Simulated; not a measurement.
# KNi2In9, PBEsol with spin-orbit coupling: a self-consistent calculation at fixed positions

Program: an electronic-structure code (development build), plane waves with its own PAW datasets. The cell is strained, with displaced atoms. It was generated, and needn't be a real material.

## Input

Lengths are in Å, energies in eV and positions fractional. Keys for the starting density, mixing and convergence are left out.

```yaml
crystal:
  lattice:
    - [4.518343, 7.734506, 0.132085]
    - [-4.388885, 7.659763, 0.13671]
    - [-0.00223, 0.07481, 4.307827]
  atoms:
    - { symbol: K, position: [0.00361, 0.996662, 0.008911] }
    - { symbol: Ni, position: [0.324494, 0.334765, 0.000845] }
    - { symbol: Ni, position: [0.661207, 0.670064, 0.00521] }
    - { symbol: In, position: [0.211739, 0.217717, 0.497981] }
    - { symbol: In, position: [0.795826, 0.416551, 0.503304] }
    - { symbol: In, position: [0.581014, 0.216119, 0.502052] }
    - { symbol: In, position: [0.786919, 0.791046, 0.507636] }
    - { symbol: In, position: [0.209282, 0.590874, 0.506122] }
    - { symbol: In, position: [0.418274, 0.790324, 0.49748] }
    - { symbol: In, position: [0.994932, 0.502076, 0.98755] }
    - { symbol: In, position: [0.503669, 0.494627, 0.004502] }
    - { symbol: In, position: [0.503432, 0.991054, 0.996803] }
kpoints:
  mp_grid: { grid: [3, 3, 4], shift: [0.0, 0.0, 0.0] }
magnetization:
  noncollinear: true
  spin_orbit: true
scf:
  occupations: { method: fermi_dirac }
hamiltonian:
  pseudopotentials: { kind: paw_fr }
  xc: pbesol
basis:
  ecutwfc: 420
```

## Result

- Free energy: -62873.7205 eV per cell, -5239.4767 eV per atom (its zero depends on the PAW datasets)
- Energy extrapolated to zero smearing: -62873.6555 eV per cell
- Valence electrons: 162
- k-points at the start of the run: 19
- Spin: spinor wavefunctions, with every site's spin moment under 0.01 μB

Electrons near each atom are the smooth valence density's integral over a sphere (radii in Å: K 1.40, Ni 1.38, In 1.40). The spheres may overlap, only waves up to 11 Å⁻¹ are summed, and the values aren't ionic charges.

| Atom | Electrons |
|---|---|
| K 1 | 7.81 |
| Ni 2 | 17.60 |
| Ni 3 | 17.68 |
| In 4 | 11.44 |
| In 5 | 11.43 |
| In 6 | 11.42 |
| In 7 | 11.44 |
| In 8 | 11.42 |
| In 9 | 11.44 |
| In 10 | 11.54 |
| In 11 | 11.55 |
| In 12 | 11.56 |

Long-wave Fourier components of the smooth valence density, as its integral over the cell times exp(-iG·r), in electrons:

| h k l | d, Å | Re | Im |
|---|---|---|---|
| 1 0 0 | 7.765 | -29.4 | -0.17 |
| 1 1 0 | 7.693 | -29.6 | -0.92 |
| 0 1 0 | 7.652 | -30.1 | 1.05 |
| 2 1 0 | 4.477 | 21.0 | 1.33 |
| 1 -1 0 | 4.453 | 20.1 | 1.59 |
| 1 2 0 | 4.412 | 20.7 | 0.12 |
| 0 0 1 | 4.306 | 8.43 | 0.61 |
| 2 0 0 | 3.882 | -4.65 | -1.52 |
| 2 2 0 | 3.846 | -1.04 | 1.56 |
| 0 2 0 | 3.826 | -6.46 | 3.28 |
| 1 1 1 | 3.814 | -13.3 | -2.26 |
| 1 0 1 | 3.792 | -11.4 | 0.95 |
| 0 1 1 | 3.783 | -10.9 | -0.19 |
| 1 0 -1 | 3.740 | -11.0 | -0.99 |

This state isn't known to be the ground state.
